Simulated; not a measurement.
# Ge4Ni2Tb2, a composed functional: a self-consistent calculation at fixed positions

Program: an electronic-structure code (development build), plane waves with its own PAW datasets. The cell is disordered. It was generated, and needn't be a real material.

## Input

Lengths are in Å, energies in eV and positions fractional. Keys for the starting density, mixing and convergence are left out.

```yaml
crystal:
  lattice:
    - [4.911123, -0.137428, -0.345227]
    - [0.090365, 5.247249, -0.027749]
    - [-0.218061, 0.28274, 5.614892]
  atoms:
    - { symbol: Ge, position: [0.008179, 0.222463, 0.595642] }
    - { symbol: Ge, position: [0.690902, 0.496927, 0.710655] }
    - { symbol: Ge, position: [0.325987, 0.433268, 0.382837] }
    - { symbol: Ge, position: [0.986972, 0.805693, 0.890082] }
    - { symbol: Ni, position: [0.929948, 0.398097, 0.092687] }
    - { symbol: Ni, position: [0.514986, 0.662474, 0.068618] }
    - { symbol: Tb, position: [0.402889, 0.167032, 0.972142] }
    - { symbol: Tb, position: [0.540207, 0.941437, 0.487578] }
kpoints:
  mp_grid: { grid: [4, 4, 3], shift: [0.0, 0.0, 0.5] }
magnetization:
  spin_polarized: false
scf:
  occupations: { method: gaussian, width: 0.0284 }
  lower_state_search: "off"
hamiltonian:
  pseudopotentials: { kind: paw }
  xc: { exchange: slater, correlation: none }
basis:
  ecutwfc: 420
```

## Result

- Free energy: -47064.8281 eV per cell, -5883.1035 eV per atom (its zero depends on the PAW datasets)
- Energy extrapolated to zero smearing: -47064.8081 eV per cell
- Valence electrons: 130
- k-points at the start of the run: 26
- Spin: not polarised

Electrons near each atom are the smooth valence density's integral over a sphere (radii in Å: Ge 1.40, Ni 1.38, Tb 1.40). The spheres may overlap, only waves up to 11 Å⁻¹ are summed, and the values aren't ionic charges.

| Atom | Electrons |
|---|---|
| Ge 1 | 13.30 |
| Ge 2 | 13.57 |
| Ge 3 | 13.37 |
| Ge 4 | 13.02 |
| Ni 5 | 17.73 |
| Ni 6 | 17.78 |
| Tb 7 | 17.19 |
| Tb 8 | 17.13 |

Long-wave Fourier components of the smooth valence density, as its integral over the cell times exp(-iG·r), in electrons:

| h k l | d, Å | Re | Im |
|---|---|---|---|
| 0 0 1 | 5.587 | 15.7 | 4.09 |
| 0 1 0 | 5.243 | -16.1 | -9.58 |
| 1 0 0 | 4.895 | -14.9 | 4.28 |
| 0 1 1 | 3.909 | -12.2 | 17.4 |
| 1 0 -1 | 3.900 | 15.0 | -9.27 |
| 0 1 -1 | 3.743 | -11.3 | -1.94 |
| 1 -1 0 | 3.588 | 3.72 | 6.55 |
| 1 1 0 | 3.568 | -16.5 | -21.5 |
| 1 0 1 | 3.497 | -6.63 | 11.5 |
| 1 -1 -1 | 3.183 | -20.5 | -30.8 |
| 1 1 -1 | 3.078 | -1.11 | -10.5 |
| 1 1 1 | 2.941 | 2.95 | 0.62 |
| 1 -1 1 | 2.878 | 22.6 | -15.4 |
| 0 0 2 | 2.793 | 32.7 | -11.3 |

This state isn't known to be the ground state.
